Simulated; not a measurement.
# Fe2OsCl6, r2SCAN: a self-consistent calculation at fixed positions

Program: an electronic-structure code (development build), plane waves with its own PAW datasets. The cell is a known structure type with other elements put in, at an estimated volume. It was generated, and needn't be a real material.

## Input

Lengths are in Å, energies in eV and positions fractional. Keys for the starting density, mixing and convergence are left out.

```yaml
crystal:
  lattice:
    - [0.0, 4.558092, 4.558092]
    - [4.558092, 0.0, 4.558092]
    - [4.558092, 4.558092, 0.0]
  atoms:
    - { symbol: Fe, position: [0.25, 0.25, 0.25] }
    - { symbol: Fe, position: [0.75, 0.75, 0.75] }
    - { symbol: Os, position: [0.0, 0.0, 0.0] }
    - { symbol: Cl, position: [0.757, 0.243, 0.243] }
    - { symbol: Cl, position: [0.243, 0.757, 0.243] }
    - { symbol: Cl, position: [0.243, 0.757, 0.757] }
    - { symbol: Cl, position: [0.757, 0.243, 0.757] }
    - { symbol: Cl, position: [0.243, 0.243, 0.757] }
    - { symbol: Cl, position: [0.757, 0.757, 0.243] }
kpoints:
  mp_grid: { grid: [4, 4, 4], shift: [0.0, 0.0, 0.0] }
magnetization:
  spin_polarized: false
scf:
  occupations: { method: fermi_dirac }
  lower_state_search: "off"
hamiltonian:
  pseudopotentials: { kind: paw }
  xc: r2scan
basis:
  ecutwfc: 500
```

## Result

- Free energy: -26864.3084 eV per cell, -2984.9232 eV per atom (its zero depends on the PAW datasets)
- Energy extrapolated to zero smearing: -26863.8797 eV per cell
- Valence electrons: 90
- k-points at the start of the run: 8
- Spin: not polarised

Electrons near each atom are the smooth valence density's integral over a sphere (radii in Å: Fe 1.40, Os 1.40, Cl 1.28). The spheres may overlap, only waves up to 11 Å⁻¹ are summed, and the values aren't ionic charges.

| Atom | Electrons |
|---|---|
| Fe 1 | 14.63 |
| Fe 2 | 14.63 |
| Os 3 | 15.64 |
| Cl 4 | 6.35 |
| Cl 5 | 6.35 |
| Cl 6 | 6.35 |
| Cl 7 | 6.35 |
| Cl 8 | 6.35 |
| Cl 9 | 6.35 |

Long-wave Fourier components of the smooth valence density, as its integral over the cell times exp(-iG·r), in electrons:

| h k l | d, Å | Re | Im |
|---|---|---|---|
| 0 0 1 | 5.263 | 14.5 | 0.00 |
| 0 1 0 | 5.263 | 14.5 | 0.00 |
| 1 0 0 | 5.263 | 14.5 | 0.00 |
| 1 1 1 | 5.263 | 14.5 | 0.00 |
| 0 1 1 | 4.558 | -4.24 | 0.00 |
| 1 0 1 | 4.558 | -4.24 | 0.00 |
| 1 1 0 | 4.558 | -4.24 | 0.00 |
| 0 1 -1 | 3.223 | 25.5 | 0.00 |
| 1 0 -1 | 3.223 | 25.5 | 0.00 |
| 1 1 2 | 3.223 | 25.5 | 0.00 |
| 1 2 1 | 3.223 | 25.5 | 0.00 |
| 1 -1 0 | 3.223 | 25.5 | 0.00 |
| 2 1 1 | 3.223 | 25.5 | 0.00 |
| 0 1 2 | 2.749 | 8.03 | 0.00 |

This state isn't known to be the ground state.
